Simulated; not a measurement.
# Nb2Br8, PBE: a self-consistent calculation at fixed positions

Program: an electronic-structure code (development build), plane waves with its own PAW datasets. The cell matches entry 7702079 of the Crystallography Open Database, at 0.973 times its volume per atom.

## Input

Lengths are in Å, energies in eV and positions fractional. Keys for the starting density, mixing and convergence are left out.

```yaml
crystal:
  lattice:
    - [0.0, 7.116486, 0.0]
    - [4.087583, -3.558243, 4.635075]
    - [4.445641, 3.558243, -4.635075]
  atoms:
    - { symbol: Nb, position: [0.2168, 0.0, 0.0] }
    - { symbol: Nb, position: [0.7832, 0.0, 0.0] }
    - { symbol: Br, position: [0.2175, 0.2574, 0.8224] }
    - { symbol: Br, position: [0.7825, 0.7426, 0.1776] }
    - { symbol: Br, position: [0.29182, 0.74746, 0.69362] }
    - { symbol: Br, position: [0.23798, 0.25254, 0.30638] }
    - { symbol: Br, position: [0.70818, 0.25254, 0.30638] }
    - { symbol: Br, position: [0.76202, 0.74746, 0.69362] }
    - { symbol: Br, position: [0.6951, 0.2212, 0.831] }
    - { symbol: Br, position: [0.3049, 0.7788, 0.169] }
kpoints:
  mp_grid: { grid: [3, 3, 3], shift: [0.0, 0.5, 0.0] }
magnetization:
  spin_polarized: false
scf:
  occupations: { method: methfessel_paxton, width: 0.0141 }
  lower_state_search: "off"
hamiltonian:
  pseudopotentials: { kind: paw }
  xc: pbe
basis:
  ecutwfc: 420
```

## Result

- Free energy: -31378.7479 eV per cell, -3137.8748 eV per atom (its zero depends on the PAW datasets)
- Energy extrapolated to zero smearing: -31378.7479 eV per cell
- Valence electrons: 82
- k-points at the start of the run: 10
- Spin: not polarised

Electrons near each atom are the smooth valence density's integral over a sphere (radii in Å: Nb 1.40, Br 1.40). The spheres may overlap, only waves up to 11 Å⁻¹ are summed, and the values aren't ionic charges.

| Atom | Electrons |
|---|---|
| Nb 1 | 11.33 |
| Nb 2 | 11.33 |
| Br 3 | 6.15 |
| Br 4 | 6.15 |
| Br 5 | 6.12 |
| Br 6 | 6.12 |
| Br 7 | 6.12 |
| Br 8 | 6.12 |
| Br 9 | 6.11 |
| Br 10 | 6.11 |

Long-wave Fourier components of the smooth valence density, as its integral over the cell times exp(-iG·r), in electrons:

| h k l | d, Å | Re | Im |
|---|---|---|---|
| 0 0 1 | 6.400 | 24.5 | 0.00 |
| 0 1 0 | 6.158 | 22.7 | 0.00 |
| 1 0 0 | 5.645 | 0.87 | 0.00 |
| 1 -1 1 | 5.645 | 0.87 | 0.00 |
| 1 -1 0 | 5.464 | 4.27 | 0.00 |
| 1 0 1 | 5.464 | 4.27 | 0.00 |
| 0 1 -1 | 4.635 | 20.9 | 0.00 |
| 0 1 1 | 4.263 | 17.3 | 0.00 |
| 1 0 -1 | 3.579 | 3.10 | 0.00 |
| 1 -1 2 | 3.579 | 3.10 | 0.00 |
| 2 -1 1 | 3.558 | -13.9 | 0.00 |
| 1 1 0 | 3.492 | 2.23 | 0.00 |
| 1 -2 1 | 3.492 | 2.23 | 0.00 |
| 1 0 2 | 3.441 | 4.49 | 0.00 |

This state isn't known to be the ground state.
